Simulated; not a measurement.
# As2Mn2K2, r2SCAN: a self-consistent calculation at fixed positions

Program: an electronic-structure code (development build), plane waves with its own PAW datasets. The cell is a known structure type with other elements put in, at an estimated volume. It was generated, and needn't be a real material.

## Input

Lengths are in Å, energies in eV and positions fractional. Keys for the starting density, mixing and convergence are left out.

```yaml
crystal:
  lattice:
    - [4.566493, 0.0, 0.0]
    - [0.0, 4.566493, 0.0]
    - [0.0, 0.0, 7.683564]
  atoms:
    - { symbol: As, position: [0.0, 0.5, 0.213] }
    - { symbol: As, position: [0.5, 0.0, 0.787] }
    - { symbol: Mn, position: [0.0, 0.0, 0.0] }
    - { symbol: Mn, position: [0.5, 0.5, 0.0] }
    - { symbol: K, position: [0.0, 0.5, 0.64] }
    - { symbol: K, position: [0.5, 0.0, 0.36] }
kpoints:
  mp_grid: { grid: [4, 4, 3], shift: [0.0, 0.0, 0.5] }
magnetization:
  spin_polarized: false
scf:
  occupations: { method: gaussian, width: 0.0696 }
  lower_state_search: "off"
hamiltonian:
  pseudopotentials: { kind: paw }
  xc: r2scan
basis:
  ecutwfc: 500
```

## Result

- Free energy: -20618.6102 eV per cell, -3436.4350 eV per atom (its zero depends on the PAW datasets)
- Energy extrapolated to zero smearing: -20618.5930 eV per cell
- Valence electrons: 78
- k-points at the start of the run: 12
- Spin: not polarised

Electrons near each atom are the smooth valence density's integral over a sphere (radii in Å: As 1.40, Mn 1.40, K 1.40). The spheres may overlap, only waves up to 11 Å⁻¹ are summed, and the values aren't ionic charges.

| Atom | Electrons |
|---|---|
| As 1 | 13.93 |
| As 2 | 13.93 |
| Mn 3 | 13.92 |
| Mn 4 | 13.92 |
| K 5 | 7.85 |
| K 6 | 7.85 |

Long-wave Fourier components of the smooth valence density, as its integral over the cell times exp(-iG·r), in electrons:

| h k l | d, Å | Re | Im |
|---|---|---|---|
| 0 0 1 | 7.684 | 24.5 | 0.00 |
| 0 1 1 | 3.925 | 0.00 | 13.4 |
| 0 1 -1 | 3.925 | 0.00 | -13.4 |
| 1 0 1 | 3.925 | 0.00 | -13.4 |
| 1 0 -1 | 3.925 | 0.00 | 13.4 |
| 0 0 2 | 3.842 | 0.30 | 0.00 |
| 1 1 0 | 3.229 | -10.3 | 0.00 |
| 1 -1 0 | 3.229 | -10.3 | 0.00 |
| 1 1 1 | 2.977 | 22.5 | 0.00 |
| 1 1 -1 | 2.977 | 22.5 | 0.00 |
| 1 -1 1 | 2.977 | 22.5 | 0.00 |
| 1 -1 -1 | 2.977 | 22.5 | 0.00 |
| 0 1 2 | 2.940 | 0.00 | 18.5 |
| 0 1 -2 | 2.940 | 0.00 | -18.5 |

This state isn't known to be the ground state.
